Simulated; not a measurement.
# Ni2, PBE: a self-consistent calculation at fixed positions

Program: an electronic-structure code (development build), plane waves with its own PAW datasets. The system is an isolated atom, molecule or cluster in a periodic box.

## Input

Lengths are in Å, energies in eV and positions fractional. Keys for the starting density, mixing and convergence are left out.

```yaml
crystal:
  lattice:
    - [12.004264, 0.0, 0.0]
    - [0.0, 13.589491, 0.0]
    - [0.0, 0.0, 12.643894]
  atoms:
    - { symbol: Ni, position: [0.836993, 0.103679, 0.126332] }
    - { symbol: Ni, position: [0.992063, 0.267751, 0.274467] }
kpoints:
  mp_grid: { grid: [1, 1, 1], shift: [0.0, 0.0, 0.0] }
magnetization:
  spin_polarized: false
scf:
  occupations: { method: fermi_dirac }
  lower_state_search: "off"
hamiltonian:
  pseudopotentials: { kind: paw }
  xc: pbe
basis:
  ecutwfc: 420
```

## Result

- Free energy: -11670.3864 eV per cell, -5835.1932 eV per atom (its zero depends on the PAW datasets)
- Energy extrapolated to zero smearing: -11670.0630 eV per cell
- Valence electrons: 36
- k-points at the start of the run: 1
- Spin: not polarised

Electrons near each atom are the smooth valence density's integral over a sphere (radii in Å: Ni 1.38). The spheres may overlap, only waves up to 11 Å⁻¹ are summed, and the values aren't ionic charges.

| Atom | Electrons |
|---|---|
| Ni 1 | 16.80 |
| Ni 2 | 16.80 |

Long-wave Fourier components of the smooth valence density, as its integral over the cell times exp(-iG·r), in electrons:

| h k l | d, Å | Re | Im |
|---|---|---|---|
| 0 1 0 | 13.589 | 12.1 | -28.3 |
| 0 0 1 | 12.644 | 9.68 | -30.1 |
| 1 0 0 | 12.004 | 26.8 | 15.9 |
| 0 1 1 | 9.257 | -14.7 | -12.8 |
| 0 1 -1 | 9.257 | 34.5 | 3.19 |
| 1 1 0 | 8.997 | 15.2 | -11.1 |
| 1 -1 0 | 8.997 | -4.59 | 34.3 |
| 1 0 1 | 8.706 | 15.1 | -13.3 |
| 1 0 -1 | 8.706 | -7.71 | 33.6 |
| 1 1 1 | 7.330 | -1.17 | -3.56 |
| 1 1 -1 | 7.330 | 23.6 | 17.2 |
| 1 -1 1 | 7.330 | 27.8 | 13.3 |
| 1 -1 -1 | 7.330 | -29.5 | 5.32 |
| 0 2 0 | 6.795 | -12.1 | -12.6 |

This state isn't known to be the ground state.
